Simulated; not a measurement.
# Os2Hf2, a composed functional: a self-consistent calculation at fixed positions

Program: an electronic-structure code (development build), plane waves with its own PAW datasets. The cell is strained, with displaced atoms. It was generated, and needn't be a real material.

## Input

Lengths are in Å, energies in eV and positions fractional. Keys for the starting density, mixing and convergence are left out.

```yaml
crystal:
  lattice:
    - [3.191426, 0.071329, -3.139833]
    - [0.029305, 3.105182, -0.042023]
    - [3.216547, -0.012718, 3.164954]
  atoms:
    - { symbol: Os, position: [0.996011, 0.507667, 0.521037] }
    - { symbol: Os, position: [0.501819, 0.51907, 0.996935] }
    - { symbol: Hf, position: [0.008798, 0.006581, 0.997843] }
    - { symbol: Hf, position: [0.490778, 0.007965, 0.504174] }
kpoints:
  mp_grid: { grid: [4, 6, 4], shift: [0.5, 0.5, 0.5] }
magnetization:
  spin_polarized: false
scf:
  occupations: { method: methfessel_paxton, width: 0.1109 }
  lower_state_search: "off"
hamiltonian:
  pseudopotentials: { kind: paw }
  xc: { exchange: r2scan, correlation: pbe }
basis:
  ecutwfc: 500
```

## Result

- Free energy: -54255.3221 eV per cell, -13563.8305 eV per atom (its zero depends on the PAW datasets)
- Energy extrapolated to zero smearing: -54255.3222 eV per cell
- Valence electrons: 84
- k-points at the start of the run: 48
- Spin: not polarised

Electrons near each atom are the smooth valence density's integral over a sphere (radii in Å: Os 1.40, Hf 1.40). The spheres may overlap, only waves up to 11 Å⁻¹ are summed, and the values aren't ionic charges.

| Atom | Electrons |
|---|---|
| Os 1 | 15.19 |
| Os 2 | 15.18 |
| Hf 3 | 24.47 |
| Hf 4 | 24.45 |

Long-wave Fourier components of the smooth valence density, as its integral over the cell times exp(-iG·r), in electrons:

| h k l | d, Å | Re | Im |
|---|---|---|---|
| 0 0 1 | 4.512 | 0.11 | 2.74 |
| 1 0 0 | 4.475 | 0.00 | -1.97 |
| 1 0 1 | 3.204 | 16.9 | 0.80 |
| 1 0 -1 | 3.151 | 16.8 | -0.95 |
| 0 1 0 | 3.104 | 16.8 | -0.03 |
| 1 1 0 | 2.590 | -0.14 | -2.47 |
| 0 1 -1 | 2.565 | 0.03 | 1.21 |
| 0 1 1 | 2.550 | -0.04 | 0.17 |
| 1 -1 0 | 2.513 | 0.06 | -1.58 |
| 0 0 2 | 2.256 | 39.9 | -1.76 |
| 1 1 1 | 2.250 | 39.9 | -3.06 |
| 1 1 -1 | 2.242 | 39.6 | -1.29 |
| 2 0 0 | 2.237 | 39.6 | 0.24 |
| 1 -1 1 | 2.209 | 39.0 | 1.51 |

This state isn't known to be the ground state.
